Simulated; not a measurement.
# Pd2Mn2, PBE: a self-consistent calculation at fixed positions

Program: an electronic-structure code (development build), plane waves with its own PAW datasets. The cell is disordered. It was generated, and needn't be a real material.

## Input

Lengths are in Å, energies in eV and positions fractional. Keys for the starting density, mixing and convergence are left out.

```yaml
crystal:
  lattice:
    - [3.901795, 0.309259, -0.794308]
    - [-0.565868, 3.096456, 0.255184]
    - [-0.409477, -0.15595, 3.465586]
  atoms:
    - { symbol: Pd, position: [0.818963, 0.13746, 0.169489] }
    - { symbol: Pd, position: [0.320422, 0.287408, 0.662643] }
    - { symbol: Mn, position: [0.307818, 0.784009, 0.173278] }
    - { symbol: Mn, position: [0.843576, 0.58917, 0.648279] }
kpoints:
  mp_grid: { grid: [5, 6, 5], shift: [0.0, 0.5, 0.0] }
magnetization:
  spin_polarized: false
scf:
  occupations: { method: cold, width: 0.0811 }
  lower_state_search: "off"
hamiltonian:
  pseudopotentials: { kind: paw }
  xc: pbe
basis:
  ecutwfc: 420
```

## Result

- Free energy: -21736.0441 eV per cell, -5434.0110 eV per atom (its zero depends on the PAW datasets)
- Energy extrapolated to zero smearing: -21736.0433 eV per cell
- Valence electrons: 66
- k-points at the start of the run: 75
- Spin: not polarised

Electrons near each atom are the smooth valence density's integral over a sphere (radii in Å: Pd 1.40, Mn 1.40). The spheres may overlap, only waves up to 11 Å⁻¹ are summed, and the values aren't ionic charges.

| Atom | Electrons |
|---|---|
| Pd 1 | 18.68 |
| Pd 2 | 18.72 |
| Mn 3 | 15.98 |
| Mn 4 | 16.17 |

Long-wave Fourier components of the smooth valence density, as its integral over the cell times exp(-iG·r), in electrons:

| h k l | d, Å | Re | Im |
|---|---|---|---|
| 1 0 0 | 3.770 | 2.24 | -1.16 |
| 0 0 1 | 3.314 | -1.93 | -1.19 |
| 0 1 0 | 3.136 | -1.84 | -4.57 |
| 1 0 -1 | 2.994 | -2.73 | 1.37 |
| 1 -1 0 | 2.543 | -3.89 | -0.92 |
| 0 1 1 | 2.304 | 14.3 | -11.9 |
| 1 1 0 | 2.298 | 1.01 | -0.19 |
| 1 -1 -1 | 2.284 | -26.6 | -7.36 |
| 0 1 -1 | 2.253 | 3.75 | 16.3 |
| 1 0 1 | 2.176 | 0.42 | 0.11 |
| 1 1 -1 | 2.063 | 17.4 | 21.4 |
| 2 0 -1 | 1.915 | 0.33 | -4.70 |
| 2 0 0 | 1.885 | -16.5 | 21.4 |
| 1 -1 1 | 1.826 | 4.94 | 21.3 |

This state isn't known to be the ground state.
